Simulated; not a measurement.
# Sn2Rh2S2, a composed functional: a self-consistent calculation at fixed positions

Program: an electronic-structure code (development build), plane waves with its own PAW datasets. The cell is a known structure type with other elements put in, at an estimated volume. It was generated, and needn't be a real material.

## Input

Lengths are in Å, energies in eV and positions fractional. Keys for the starting density, mixing and convergence are left out.

```yaml
crystal:
  lattice:
    - [3.672429, 0.0, 0.0]
    - [0.0, 3.672429, 0.0]
    - [0.0, 0.0, 8.077308]
  atoms:
    - { symbol: Sn, position: [0.0, 0.0, 0.0] }
    - { symbol: Sn, position: [0.5, 0.5, 0.0] }
    - { symbol: Rh, position: [0.0, 0.5, 0.275] }
    - { symbol: Rh, position: [0.5, 0.0, 0.725] }
    - { symbol: S, position: [0.0, 0.5, 0.617] }
    - { symbol: S, position: [0.5, 0.0, 0.383] }
kpoints:
  mp_grid: { grid: [3, 3, 1], shift: [0, 0, 0] }
magnetization:
  spin_polarized: false
scf:
  occupations: { method: fermi_dirac }
hamiltonian:
  pseudopotentials: { kind: paw }
  xc: { preset: r2scan0, exx: 0.332 }
basis:
  ecutwfc: 500
```

## Result

The hybrid ran on the mesh above. Its free energy and density were then corrected to a 5×5×3 mesh, by adding the change that an r2SCAN run showed between the two meshes.

- Free energy: -26710.3378 eV per cell, -4451.7230 eV per atom (its zero depends on the PAW datasets)
- Valence electrons: 74
- k-points at the start of the run: 3
- Spin: not polarised

Electrons near each atom are the smooth valence density's integral over a sphere (radii in Å: Sn 1.40, Rh 1.40, S 1.32). The spheres may overlap, only waves up to 11 Å⁻¹ are summed, and the values aren't ionic charges.

| Atom | Electrons |
|---|---|
| Sn 1 | 12.67 |
| Sn 2 | 12.67 |
| Rh 3 | 16.08 |
| Rh 4 | 16.08 |
| S 5 | 5.06 |
| S 6 | 5.06 |

Long-wave Fourier components of the smooth valence density, as its integral over the cell times exp(-iG·r), in electrons:

| h k l | d, Å | Re | Im |
|---|---|---|---|
| 0 0 1 | 8.077 | 12.6 | 0.00 |
| 0 0 2 | 4.039 | -4.02 | 0.00 |
| 0 1 1 | 3.343 | 0.00 | 19.0 |
| 0 1 -1 | 3.343 | 0.00 | -19.0 |
| 1 0 1 | 3.343 | 0.00 | -19.0 |
| 1 0 -1 | 3.343 | 0.00 | 19.0 |
| 0 1 2 | 2.717 | 0.00 | -1.77 |
| 0 1 -2 | 2.717 | 0.00 | 1.77 |
| 1 0 2 | 2.717 | 0.00 | 1.77 |
| 1 0 -2 | 2.717 | 0.00 | -1.77 |
| 0 0 3 | 2.692 | 25.9 | 0.00 |
| 1 1 0 | 2.597 | -8.28 | 0.00 |
| 1 -1 0 | 2.597 | -8.28 | 0.00 |
| 1 1 1 | 2.472 | 18.7 | 0.00 |

This state isn't known to be the ground state.
